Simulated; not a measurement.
# Bi2O2Br2, r2SCAN: a self-consistent calculation at fixed positions

Program: an electronic-structure code (development build), plane waves with its own PAW datasets. The cell matches entry 9009161 of the Crystallography Open Database, at 1.006 times its volume per atom.

## Input

Lengths are in Å, energies in eV and positions fractional. Keys for the starting density, mixing and convergence are left out.

```yaml
crystal:
  lattice:
    - [3.92400507, 0.0, 0.0]
    - [0.0, 3.92400507, 0.0]
    - [0.0, 0.0, 8.09351097]
  atoms:
    - { symbol: Bi, position: [0.0, 0.5, 0.154] }
    - { symbol: Bi, position: [0.5, 0.0, 0.846] }
    - { symbol: O, position: [0.0, 0.0, 0.0] }
    - { symbol: O, position: [0.5, 0.5, 0.0] }
    - { symbol: Br, position: [0.0, 0.5, 0.653] }
    - { symbol: Br, position: [0.5, 0.0, 0.347] }
kpoints:
  mp_grid: { grid: [5, 5, 3], shift: [0.5, 0.5, 0.0] }
magnetization:
  spin_polarized: false
scf:
  occupations: { method: gaussian, width: 0.1347 }
  lower_state_search: "off"
hamiltonian:
  pseudopotentials: { kind: paw }
  xc: r2scan
basis:
  ecutwfc: 500
```

## Result

- Free energy: -31547.2196 eV per cell, -5257.8699 eV per atom (its zero depends on the PAW datasets)
- Energy extrapolated to zero smearing: -31547.2196 eV per cell
- Valence electrons: 56
- k-points at the start of the run: 12
- Spin: not polarised

Electrons near each atom are the smooth valence density's integral over a sphere (radii in Å: Bi 1.40, O 0.95, Br 1.40). The spheres may overlap, only waves up to 11 Å⁻¹ are summed, and the values aren't ionic charges.

| Atom | Electrons |
|---|---|
| Bi 1 | 12.58 |
| Bi 2 | 12.58 |
| O 3 | 5.69 |
| O 4 | 5.69 |
| Br 5 | 6.10 |
| Br 6 | 6.10 |

Long-wave Fourier components of the smooth valence density, as its integral over the cell times exp(-iG·r), in electrons:

| h k l | d, Å | Re | Im |
|---|---|---|---|
| 0 0 1 | 8.094 | 19.6 | 0.00 |
| 0 0 2 | 4.047 | 0.13 | 0.00 |
| 0 1 1 | 3.531 | 0.00 | 8.80 |
| 0 1 -1 | 3.531 | 0.00 | -8.80 |
| 1 0 1 | 3.531 | 0.00 | -8.80 |
| 1 0 -1 | 3.531 | 0.00 | 8.80 |
| 0 1 2 | 2.817 | 0.00 | 18.4 |
| 0 1 -2 | 2.817 | 0.00 | -18.4 |
| 1 0 2 | 2.817 | 0.00 | -18.4 |
| 1 0 -2 | 2.817 | 0.00 | 18.4 |
| 1 1 0 | 2.775 | -10.7 | 0.00 |
| 1 -1 0 | 2.775 | -10.7 | 0.00 |
| 0 0 3 | 2.698 | -0.80 | 0.00 |
| 1 1 1 | 2.625 | 3.03 | 0.00 |

This state isn't known to be the ground state.
